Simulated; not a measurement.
# YCo5, PBE: a self-consistent calculation at fixed positions

Program: an electronic-structure code (development build), plane waves with its own PAW datasets. The cell is disordered. It was generated, and needn't be a real material.

## Input

Lengths are in Å, energies in eV and positions fractional. Keys for the starting density, mixing and convergence are left out.

```yaml
crystal:
  lattice:
    - [3.650792, 0.676423, -0.453168]
    - [0.628543, 5.270241, 0.754516]
    - [-0.297298, -0.497738, 4.697124]
  atoms:
    - { symbol: "Y", position: [0.639681, 0.380361, 0.472871] }
    - { symbol: Co, position: [0.926297, 0.92952, 0.033133] }
    - { symbol: Co, position: [0.324382, 0.065423, 0.74389] }
    - { symbol: Co, position: [0.020756, 0.340003, 0.044411] }
    - { symbol: Co, position: [0.389249, 0.593416, 0.922598] }
    - { symbol: Co, position: [0.503091, 0.926213, 0.323907] }
kpoints:
  mp_grid: { grid: [5, 4, 4], shift: [0.5, 0.5, 0.5] }
magnetization:
  spin_polarized: false
scf:
  occupations: { method: fermi_dirac }
  lower_state_search: "off"
hamiltonian:
  pseudopotentials: { kind: paw }
  xc: pbe
basis:
  ecutwfc: 420
```

## Result

- Free energy: -29476.0416 eV per cell, -4912.6736 eV per atom (its zero depends on the PAW datasets)
- Energy extrapolated to zero smearing: -29475.8023 eV per cell
- Valence electrons: 96
- k-points at the start of the run: 40
- Spin: not polarised

Electrons near each atom are the smooth valence density's integral over a sphere (radii in Å: Y 1.40, Co 1.39). The spheres may overlap, only waves up to 11 Å⁻¹ are summed, and the values aren't ionic charges.

| Atom | Electrons |
|---|---|
| Y 1 | 9.14 |
| Co 2 | 16.87 |
| Co 3 | 16.84 |
| Co 4 | 16.91 |
| Co 5 | 16.77 |
| Co 6 | 16.74 |

Long-wave Fourier components of the smooth valence density, as its integral over the cell times exp(-iG·r), in electrons:

| h k l | d, Å | Re | Im |
|---|---|---|---|
| 0 1 0 | 5.133 | 14.4 | -2.83 |
| 0 0 1 | 4.618 | 27.0 | 0.03 |
| 0 1 1 | 3.597 | -1.78 | -0.41 |
| 1 0 0 | 3.510 | -8.48 | -11.4 |
| 1 1 0 | 3.385 | -3.38 | -13.3 |
| 0 1 -1 | 3.290 | -11.0 | 6.13 |
| 1 0 -1 | 3.142 | 7.30 | -2.95 |
| 1 1 -1 | 2.950 | 9.38 | -1.07 |
| 1 -1 0 | 2.574 | -1.17 | 11.2 |
| 0 2 0 | 2.567 | 21.8 | 13.7 |
| 1 1 1 | 2.553 | 12.4 | 10.0 |
| 1 0 1 | 2.542 | 36.1 | -9.57 |
| 1 -1 -1 | 2.473 | 0.99 | 12.9 |
| 1 2 0 | 2.431 | -31.5 | 12.4 |

This state isn't known to be the ground state.
